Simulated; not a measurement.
# Hg2Ce2Se6Cs2, r2SCAN +U: a self-consistent calculation at fixed positions

Program: an electronic-structure code (development build), plane waves with its own PAW datasets. The cell is a crystal's, with a point defect. It was generated, and needn't be a real material.

## Input

Lengths are in Å, energies in eV and positions fractional. Keys for the starting density, mixing and convergence are left out.

```yaml
crystal:
  lattice:
    - [4.408846, -0.051583, -0.00522]
    - [2.297432, -7.966748, -0.246645]
    - [0.013511, -0.350334, -11.530697]
  atoms:
    - { symbol: Hg, position: [0.393029, 0.11195, 0.750378] }
    - { symbol: Hg, position: [0.46133, 0.957249, 0.239217] }
    - { symbol: Ce, position: [0.959113, 0.01917, 0.018237] }
    - { symbol: Se, position: [0.985745, 0.982124, 0.481945] }
    - { symbol: Cs, position: [0.79014, 0.527244, 0.738161] }
    - { symbol: Cs, position: [0.249086, 0.482768, 0.255105] }
    - { symbol: Se, position: [0.320777, 0.224912, 0.97478] }
    - { symbol: Ce, position: [0.620516, 0.747209, 0.459216] }
    - { symbol: Se, position: [0.632545, 0.751721, 0.033424] }
    - { symbol: Se, position: [0.368896, 0.262653, 0.548216] }
    - { symbol: Se, position: [0.024156, 0.925038, 0.724267] }
    - { symbol: Se, position: [0.010818, 0.12233, 0.262121] }
kpoints:
  mp_grid: { grid: [4, 3, 2], shift: [0.5, 0.0, 0.5] }
magnetization:
  spin_polarized: false
scf:
  occupations: { method: fermi_dirac, width: 0.1229 }
hamiltonian:
  pseudopotentials: { kind: paw }
  xc: r2scan
  hubbard: { projectors: atomic, sites: [{ species: Ce, l: f, u_eff: 7.1 }] }
basis:
  ecutwfc: 500
```

## Result

- Free energy: -85077.2075 eV per cell, -7089.7673 eV per atom (its zero depends on the PAW datasets)
- Energy extrapolated to zero smearing: -85076.9877 eV per cell
- Valence electrons: 178
- k-points at the start of the run: 12
- Spin: not polarised

Electrons near each atom are the smooth valence density's integral over a sphere (radii in Å: Hg 1.40, Ce 1.40, Se 1.40, Cs 1.40). The spheres may overlap, only waves up to 11 Å⁻¹ are summed, and the values aren't ionic charges.

| Atom | Electrons |
|---|---|
| Hg 1 | 18.62 |
| Hg 2 | 19.04 |
| Ce 3 | 9.25 |
| Se 4 | 14.97 |
| Cs 5 | 6.68 |
| Cs 6 | 6.67 |
| Se 7 | 15.16 |
| Ce 8 | 9.36 |
| Se 9 | 14.97 |
| Se 10 | 14.92 |
| Se 11 | 14.98 |
| Se 12 | 15.60 |

Eigenvalues of the Hubbard occupation matrices (for one spin):

- Ce 3 4f: 0.00 0.00 0.01 0.01 0.01 0.02 0.49
- Ce 8 4f: 0.00 0.00 0.00 0.00 0.00 0.01 0.68

Long-wave Fourier components of the smooth valence density, as the integral over the cell of the density times exp(-iG·r), in electrons:

| h k l | d, Å | Re | Im |
|---|---|---|---|
| 0 0 1 | 11.514 | -2.60 | -2.05 |
| 0 1 0 | 7.928 | 67.7 | -14.5 |
| 0 1 1 | 6.724 | 7.54 | -1.63 |
| 0 1 -1 | 6.351 | -12.5 | 6.30 |
| 0 0 2 | 5.757 | -5.96 | -9.28 |
| 0 1 2 | 4.800 | -14.9 | 3.83 |
| 0 1 -2 | 4.529 | -18.5 | 6.15 |
| 1 1 0 | 4.273 | -27.1 | -9.29 |
| 1 0 0 | 4.222 | -8.79 | -20.4 |
| 1 1 1 | 4.029 | -36.5 | -14.3 |
| 1 0 -1 | 3.983 | -17.1 | 1.78 |
| 1 1 -1 | 3.983 | 0.27 | -7.61 |
| 0 2 0 | 3.964 | 6.31 | -10.3 |
| 1 0 1 | 3.945 | -5.33 | 3.95 |

This state isn't known to be the ground state. Spin polarisation was switched off, and a magnetic state may lie much lower.
